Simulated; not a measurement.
# S6Tl2As2Sn, r2SCAN: a self-consistent calculation at fixed positions

Program: an electronic-structure code (development build), plane waves with its own PAW datasets. The cell is a crystal's, with a point defect. It was generated, and needn't be a real material.

## Input

Lengths are in Å, energies in eV and positions fractional. Keys for the starting density, mixing and convergence are left out.

```yaml
crystal:
  lattice:
    - [6.692909, -0.104984, 0.050974]
    - [-3.437374, 5.68157, -0.077901]
    - [0.054667, -0.064907, 7.039378]
  atoms:
    - { symbol: S, position: [0.013789, 0.005159, 0.997668] }
    - { symbol: Tl, position: [0.327036, 0.667506, 0.380434] }
    - { symbol: Tl, position: [0.662026, 0.343671, 0.614988] }
    - { symbol: As, position: [0.328655, 0.669025, 0.919689] }
    - { symbol: As, position: [0.675682, 0.332831, 0.063547] }
    - { symbol: S, position: [0.220964, 0.348365, 0.765435] }
    - { symbol: S, position: [0.678038, 0.890239, 0.769738] }
    - { symbol: Sn, position: [0.135642, 0.790618, 0.771345] }
    - { symbol: S, position: [0.808843, 0.672005, 0.224145] }
    - { symbol: S, position: [0.320459, 0.12623, 0.23734] }
    - { symbol: S, position: [0.864521, 0.209116, 0.228603] }
kpoints:
  mp_grid: { grid: [3, 3, 3], shift: [0.0, 0.5, 0.0] }
magnetization:
  spin_polarized: false
scf:
  occupations: { method: fermi_dirac }
  lower_state_search: "off"
hamiltonian:
  pseudopotentials: { kind: paw }
  xc: r2scan
basis:
  ecutwfc: 500
```

## Result

- Free energy: -44117.4237 eV per cell, -4010.6749 eV per atom (its zero depends on the PAW datasets)
- Energy extrapolated to zero smearing: -44117.3715 eV per cell
- Valence electrons: 106
- k-points at the start of the run: 14
- Spin: not polarised

Electrons near each atom are the smooth valence density's integral over a sphere (radii in Å: S 1.32, Tl 1.40, As 1.40, Sn 1.40). The spheres may overlap, only waves up to 11 Å⁻¹ are summed, and the values aren't ionic charges.

| Atom | Electrons |
|---|---|
| S 1 | 5.16 |
| Tl 2 | 11.15 |
| Tl 3 | 11.18 |
| As 4 | 14.72 |
| As 5 | 14.24 |
| S 6 | 5.36 |
| S 7 | 5.24 |
| Sn 8 | 12.56 |
| S 9 | 5.28 |
| S 10 | 5.20 |
| S 11 | 5.32 |

Long-wave Fourier components of the smooth valence density, as the integral over the cell of the density times exp(-iG·r), in electrons:

| h k l | d, Å | Re | Im |
|---|---|---|---|
| 0 0 1 | 7.038 | 17.6 | 8.22 |
| 1 -1 0 | 5.832 | -19.9 | -6.49 |
| 1 0 0 | 5.672 | -8.68 | -6.03 |
| 0 1 0 | 5.626 | -13.2 | 6.95 |
| 1 -1 1 | 4.541 | -0.88 | -4.07 |
| 1 -1 -1 | 4.442 | -1.87 | 2.82 |
| 0 1 -1 | 4.434 | 12.2 | -0.13 |
| 1 0 1 | 4.424 | 11.6 | 2.61 |
| 1 0 -1 | 4.409 | -7.72 | -2.47 |
| 0 1 1 | 4.356 | -9.93 | 1.19 |
| 0 0 2 | 3.519 | -6.61 | 2.94 |
| 2 -1 0 | 3.345 | 26.7 | -1.05 |
| 1 -2 0 | 3.317 | 27.1 | 3.78 |
| 1 1 0 | 3.228 | 37.9 | 2.99 |

This state isn't known to be the ground state.
